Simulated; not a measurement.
# TiRb2Cl6, r2SCAN +U: a self-consistent calculation at fixed positions

Program: an electronic-structure code (development build), plane waves with its own PAW datasets. The cell is a slab in vacuum. It was generated, and needn't be a real material.

## Input

Lengths are in Å, energies in eV and positions fractional. Keys for the starting density, mixing and convergence are left out.

```yaml
crystal:
  lattice:
    - [7.260556, 0.0, 0.0]
    - [-3.498847, 6.341947, 0.0]
    - [0.0, 0.0, 19.93888219]
  atoms:
    - { symbol: Ti, position: [0.812085, 0.142105, 0.4992761] }
    - { symbol: Rb, position: [0.491182, 0.505618, 0.56327152] }
    - { symbol: Rb, position: [0.153595, 0.804324, 0.43121459] }
    - { symbol: Cl, position: [0.947565, 0.998199, 0.57369727] }
    - { symbol: Cl, position: [0.104506, 0.314896, 0.42974612] }
    - { symbol: Cl, position: [0.648674, 0.284547, 0.43780508] }
    - { symbol: Cl, position: [0.510954, 0.014189, 0.56709386] }
    - { symbol: Cl, position: [0.951549, 0.447876, 0.57001531] }
    - { symbol: Cl, position: [0.658285, 0.858631, 0.42630274] }
kpoints:
  mp_grid: { grid: [3, 3, 1], shift: [0.0, 0.0, 0.0] }
magnetization:
  spin_polarized: true
scf:
  occupations: { method: fermi_dirac }
hamiltonian:
  pseudopotentials: { kind: paw }
  xc: r2scan
  hubbard:
    projectors: all-electron-ortho-atomic
    sites: [{ species: Ti, l: d, u: 5.68, j: 0.88 }]
efield:
  axis: 3
  dipole_correction: true
basis:
  ecutwfc: 500
```

## Result

- Free energy: -15575.6080 eV per cell, -1730.6231 eV per atom (its zero depends on the PAW datasets)
- Energy extrapolated to zero smearing: -15575.6080 eV per cell
- Valence electrons: 72
- k-points at the start of the run: 5
- Spin: collinear, with every site's spin moment under 0.01 μB

Electrons near each atom are the smooth valence density's integral over a sphere (radii in Å: Ti 1.40, Rb 1.40, Cl 1.28). The spheres may overlap, only waves up to 11 Å⁻¹ are summed, and the values aren't ionic charges.

| Atom | Electrons |
|---|---|
| Ti 1 | 11.01 |
| Rb 2 | 7.43 |
| Rb 3 | 7.43 |
| Cl 4 | 6.27 |
| Cl 5 | 6.27 |
| Cl 6 | 6.30 |
| Cl 7 | 6.26 |
| Cl 8 | 6.25 |
| Cl 9 | 6.27 |

Eigenvalues of the Hubbard occupation matrices (spin up; spin down):

- Ti 1 3d: 0.12 0.13 0.13 0.36 0.38; 0.12 0.13 0.13 0.36 0.38

Long-wave Fourier components of the smooth valence density, as its integral over the cell times exp(-iG·r), in electrons:

| h k l | d, Å | Re | Im |
|---|---|---|---|
| 0 0 1 | 19.939 | -65.4 | -0.12 |
| 0 0 2 | 9.969 | 47.7 | 0.19 |
| 0 0 3 | 6.646 | -24.6 | -0.18 |
| 1 0 0 | 6.357 | 4.20 | 13.7 |
| 0 1 0 | 6.342 | 8.14 | -10.3 |
| 1 -1 0 | 6.245 | -9.06 | 12.8 |
| 1 0 1 | 6.057 | -5.31 | -14.1 |
| 1 0 -1 | 6.057 | -2.38 | -12.1 |
| 0 1 1 | 6.044 | -6.58 | 8.87 |
| 0 1 -1 | 6.044 | -8.73 | 11.2 |
| 1 -1 1 | 5.959 | 8.54 | -10.1 |
| 1 -1 -1 | 5.959 | 8.70 | -13.9 |
| 1 0 2 | 5.360 | 5.46 | 13.4 |
| 1 0 -2 | 5.360 | 0.45 | 9.51 |

This state isn't known to be the ground state.
